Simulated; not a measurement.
# Sc2V6, PBE: a self-consistent calculation at fixed positions

Program: an electronic-structure code (development build), plane waves with its own PAW datasets. The cell is a known structure type with other elements put in, at an estimated volume. It was generated, and needn't be a real material.

## Input

Lengths are in Å, energies in eV and positions fractional. Keys for the starting density, mixing and convergence are left out.

```yaml
crystal:
  lattice:
    - [4.8566652, 0.0, 0.0]
    - [0.0, 4.8566652, 0.0]
    - [0.0, 0.0, 4.8566652]
  atoms:
    - { symbol: Sc, position: [0.0, 0.0, 0.0] }
    - { symbol: Sc, position: [0.5, 0.5, 0.5] }
    - { symbol: V, position: [0.25, 0.0, 0.5] }
    - { symbol: V, position: [0.5, 0.75, 0.0] }
    - { symbol: V, position: [0.75, 0.0, 0.5] }
    - { symbol: V, position: [0.5, 0.25, 0.0] }
    - { symbol: V, position: [0.0, 0.5, 0.75] }
    - { symbol: V, position: [0.0, 0.5, 0.25] }
kpoints:
  mp_grid: { grid: [4, 4, 4], shift: [0.5, 0.5, 0.5] }
magnetization:
  spin_polarized: true
  magnetic_field: -129.47
scf:
  occupations: { method: fermi_dirac }
hamiltonian:
  pseudopotentials: { kind: paw }
  xc: pbe
basis:
  ecutwfc: 420
```

## Result

- Free energy: -21742.9201 eV per cell, -2717.8650 eV per atom (its zero depends on the PAW datasets)
- Energy extrapolated to zero smearing: -21742.7160 eV per cell
- Valence electrons: 100
- k-points at the start of the run: 4
- Spin: collinear
- Total spin moment of the cell: about -0.2 μB

Electrons near each atom are the smooth valence density's integral over a sphere (radii in Å: Sc 1.40, V 1.40). The spheres may overlap, only waves up to 11 Å⁻¹ are summed, and the values aren't ionic charges. The spin moments are the program's own, from other spheres that don't overlap.

| Atom | Electrons | Spin moment, μB |
|---|---|---|
| Sc 1 | 10.18 | -0.01 |
| Sc 2 | 10.18 | -0.01 |
| V 3 | 12.45 | -0.03 |
| V 4 | 12.45 | -0.03 |
| V 5 | 12.45 | -0.03 |
| V 6 | 12.45 | -0.03 |
| V 7 | 12.45 | -0.03 |
| V 8 | 12.45 | -0.03 |

Long-wave Fourier components of the smooth valence density, as its integral over the cell times exp(-iG·r), in electrons:

| h k l | d, Å | Re | Im |
|---|---|---|---|
| 0 1 1 | 3.434 | -4.11 | 0.00 |
| 0 1 -1 | 3.434 | -4.11 | 0.00 |
| 1 0 1 | 3.434 | -4.11 | 0.00 |
| 1 0 -1 | 3.434 | -4.11 | 0.00 |
| 1 1 0 | 3.434 | -4.11 | 0.00 |
| 1 -1 0 | 3.434 | -4.11 | 0.00 |
| 0 0 2 | 2.428 | 24.4 | 0.00 |
| 0 2 0 | 2.428 | 24.4 | 0.00 |
| 2 0 0 | 2.428 | 24.4 | 0.00 |
| 0 1 2 | 2.172 | 24.8 | 0.00 |
| 0 1 -2 | 2.172 | 24.8 | 0.00 |
| 0 2 1 | 2.172 | -24.8 | 0.00 |
| 0 2 -1 | 2.172 | -24.8 | 0.00 |
| 1 0 2 | 2.172 | -24.8 | 0.00 |

This state isn't known to be the ground state.
